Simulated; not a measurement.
# Pr2C2O6, PBE +U: a self-consistent calculation at fixed positions

Program: an electronic-structure code (development build), plane waves with its own PAW datasets. The cell is a known structure type with other elements put in, at an estimated volume. It was generated, and needn't be a real material.

## Input

Lengths are in Å, energies in eV and positions fractional. Keys for the starting density, mixing and convergence are left out.

```yaml
crystal:
  lattice:
    - [2.44403391, 4.23318796, 0.0]
    - [-2.44403391, 4.23318796, 0.0]
    - [0.0, -2.82212597, 4.67666725]
  atoms:
    - { symbol: Pr, position: [0.0, 0.0, 0.0], spin: 2.0 }
    - { symbol: Pr, position: [0.5, 0.5, 0.5], spin: 2.0 }
    - { symbol: C, position: [0.25, 0.25, 0.75] }
    - { symbol: C, position: [0.75, 0.75, 0.25] }
    - { symbol: O, position: [0.5396, 0.9604, 0.75] }
    - { symbol: O, position: [0.25, 0.5396, 0.75] }
    - { symbol: O, position: [0.9604, 0.25, 0.75] }
    - { symbol: O, position: [0.4604, 0.0396, 0.25] }
    - { symbol: O, position: [0.75, 0.4604, 0.25] }
    - { symbol: O, position: [0.0396, 0.75, 0.25] }
kpoints:
  mp_grid: { grid: [5, 5, 4], shift: [0.5, 0.5, 0.5] }
magnetization:
  spin_polarized: true
scf:
  occupations: { method: fermi_dirac }
hamiltonian:
  pseudopotentials: { kind: paw }
  xc: pbe
  hubbard:
    projectors: all-electron-atomic
    sites: [{ species: Pr, l: f, u_eff: 5.69 }]
basis:
  ecutwfc: 420
```

## Result

- Free energy: -17767.9541 eV per cell, -1776.7954 eV per atom (its zero depends on the PAW datasets)
- Energy extrapolated to zero smearing: -17767.9474 eV per cell
- Valence electrons: 70
- k-points at the start of the run: 50 (the crystal's symmetry wasn't imposed)
- Spin: collinear
- Total spin moment of the cell: about 4.0 μB

Electrons near each atom are the smooth valence density's integral over a sphere (radii in Å: Pr 1.40, C 1.06, O 0.95). The spheres may overlap, only waves up to 11 Å⁻¹ are summed, and the values aren't ionic charges. The spin moments are the program's own, from other spheres that don't overlap.

| Atom | Electrons | Spin moment, μB |
|---|---|---|
| Pr 1 | 11.29 | 1.80 |
| Pr 2 | 11.29 | 1.80 |
| C 3 | 4.83 | 0.22 |
| C 4 | 4.83 | -0.21 |
| O 5 | 6.00 | 0.02 |
| O 6 | 6.00 | 0.03 |
| O 7 | 6.00 | 0.02 |
| O 8 | 6.00 | -0.04 |
| O 9 | 6.00 | -0.04 |
| O 10 | 6.00 | -0.04 |

Long-wave Fourier components of the smooth valence density, as its integral over the cell times exp(-iG·r), in electrons:

| h k l | d, Å | Re | Im |
|---|---|---|---|
| 0 1 -1 | 3.624 | 4.35 | 0.00 |
| 1 0 -1 | 3.624 | 4.34 | 0.00 |
| 1 1 0 | 3.624 | 4.35 | 0.00 |
| 0 1 1 | 2.701 | 17.6 | 0.00 |
| 1 0 1 | 2.701 | 17.6 | 0.00 |
| 1 1 -2 | 2.701 | 17.6 | 0.00 |
| 1 -1 0 | 2.444 | 0.91 | 0.00 |
| 1 2 -1 | 2.444 | 0.89 | 0.00 |
| 2 1 -1 | 2.444 | 0.91 | 0.00 |
| 0 1 -2 | 2.339 | 0.04 | 0.00 |
| 1 1 1 | 2.339 | -0.04 | 0.00 |
| 0 0 2 | 2.338 | -17.2 | 0.00 |
| 1 -1 1 | 2.166 | -16.5 | 0.00 |
| 1 -1 -1 | 2.166 | 16.6 | 0.00 |

This state isn't known to be the ground state. An open f shell has many self-consistent states, and a run often ends in a higher one.
